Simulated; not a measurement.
# Co2Tb2Ti2, PBE: a self-consistent calculation at fixed positions

Program: an electronic-structure code (development build), plane waves with its own PAW datasets. The cell is a known structure type with other elements put in, at an estimated volume. It was generated, and needn't be a real material.

## Input

Lengths are in Å, energies in eV and positions fractional. Keys for the starting density, mixing and convergence are left out.

```yaml
crystal:
  lattice:
    - [4.00566588, 0.0, 0.0]
    - [0.0, 4.00566588, 0.0]
    - [0.0, 0.0, 6.71240317]
  atoms:
    - { symbol: Co, position: [0.0, 0.0, 0.0] }
    - { symbol: Co, position: [0.5, 0.5, 0.0] }
    - { symbol: Tb, position: [0.0, 0.5, 0.33] }
    - { symbol: Tb, position: [0.5, 0.0, 0.67] }
    - { symbol: Ti, position: [0.0, 0.5, 0.83] }
    - { symbol: Ti, position: [0.5, 0.0, 0.17] }
kpoints:
  mp_grid: { grid: [5, 5, 3], shift: [0.5, 0.5, 0.0] }
magnetization:
  spin_polarized: false
scf:
  occupations: { method: fermi_dirac }
  lower_state_search: "off"
hamiltonian:
  pseudopotentials: { kind: paw }
  xc: pbe
basis:
  ecutwfc: 420
```

## Result

- Free energy: -35128.8722 eV per cell, -5854.8120 eV per atom (its zero depends on the PAW datasets)
- Energy extrapolated to zero smearing: -35128.0409 eV per cell
- Valence electrons: 96
- k-points at the start of the run: 12
- Spin: not polarised

Electrons near each atom are the smooth valence density's integral over a sphere (radii in Å: Co 1.39, Tb 1.40, Ti 1.40). The spheres may overlap, only waves up to 11 Å⁻¹ are summed, and the values aren't ionic charges.

| Atom | Electrons |
|---|---|
| Co 1 | 17.20 |
| Co 2 | 17.20 |
| Tb 3 | 17.00 |
| Tb 4 | 17.00 |
| Ti 5 | 11.38 |
| Ti 6 | 11.38 |

Long-wave Fourier components of the smooth valence density, as its integral over the cell times exp(-iG·r), in electrons:

| h k l | d, Å | Re | Im |
|---|---|---|---|
| 0 0 1 | 6.712 | 25.9 | 0.00 |
| 0 1 1 | 3.440 | 0.00 | 8.36 |
| 0 1 -1 | 3.440 | 0.00 | -8.36 |
| 1 0 1 | 3.440 | 0.00 | -8.36 |
| 1 0 -1 | 3.440 | 0.00 | 8.36 |
| 0 0 2 | 3.356 | 4.64 | 0.00 |
| 1 1 0 | 2.832 | -11.6 | 0.00 |
| 1 -1 0 | 2.832 | -11.6 | 0.00 |
| 1 1 1 | 2.610 | 27.0 | 0.00 |
| 1 1 -1 | 2.610 | 27.0 | 0.00 |
| 1 -1 1 | 2.610 | 27.0 | 0.00 |
| 1 -1 -1 | 2.610 | 27.0 | 0.00 |
| 0 1 2 | 2.573 | 0.00 | -28.1 |
| 0 1 -2 | 2.573 | 0.00 | 28.1 |

This state isn't known to be the ground state.
